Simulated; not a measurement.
# OH2, r2SCAN: a self-consistent calculation at fixed positions

Program: an electronic-structure code (development build), plane waves with its own PAW datasets. The system is an isolated atom, molecule or cluster in a periodic box.

## Input

Lengths are in Å, energies in eV and positions fractional. Keys for the starting density, mixing and convergence are left out.

```yaml
crystal:
  lattice:
    - [8.901714, 0.0, 0.0]
    - [0.0, 9.700053, 0.0]
    - [0.0, 0.0, 8.688869]
  atoms:
    - { symbol: O, position: [0.463091776, 0.505008229, 0.474435791] }
    - { symbol: H, position: [0.536908224, 0.575021856, 0.505181374] }
    - { symbol: H, position: [0.50445584, 0.424978144, 0.525564209] }
kpoints:
  mp_grid: { grid: [1, 1, 1], shift: [0.0, 0.0, 0.0] }
magnetization:
  spin_polarized: false
scf:
  occupations: { method: cold, width: 0.0304 }
  lower_state_search: "off"
hamiltonian:
  pseudopotentials: { kind: paw }
  xc: r2scan
basis:
  ecutwfc: 500
```

## Result

- Free energy: -600.3518 eV per cell, -200.1173 eV per atom (its zero depends on the PAW datasets)
- Energy extrapolated to zero smearing: -600.3518 eV per cell
- Valence electrons: 8
- k-points at the start of the run: 1
- Spin: not polarised

Electrons near each atom are the smooth valence density's integral over a sphere (radii in Å: O 0.95, H 0.66). The spheres may overlap, only waves up to 11 Å⁻¹ are summed, and the values aren't ionic charges.

| Atom | Electrons |
|---|---|
| O 1 | 5.96 |
| H 2 | 1.02 |
| H 3 | 1.06 |

Long-wave Fourier components of the smooth valence density, as its integral over the cell times exp(-iG·r), in electrons:

| h k l | d, Å | Re | Im |
|---|---|---|---|
| 0 1 0 | 9.700 | -7.58 | 0.20 |
| 1 0 0 | 8.902 | -7.45 | -1.29 |
| 0 0 1 | 8.689 | -7.52 | -0.89 |
| 1 1 0 | 6.559 | 7.07 | 1.08 |
| 1 -1 0 | 6.559 | 7.07 | 1.43 |
| 0 1 1 | 6.472 | 7.18 | 0.67 |
| 0 1 -1 | 6.472 | 7.08 | -1.06 |
| 1 0 1 | 6.218 | 6.81 | 2.03 |
| 1 0 -1 | 6.218 | 7.22 | 0.39 |
| 1 1 1 | 5.235 | -6.51 | -1.82 |
| 1 1 -1 | 5.235 | -6.81 | -0.20 |
| 1 -1 1 | 5.235 | -6.41 | -2.15 |
| 1 -1 -1 | 5.235 | -6.90 | -0.56 |
| 0 2 0 | 4.850 | 6.49 | -0.36 |

This state isn't known to be the ground state.
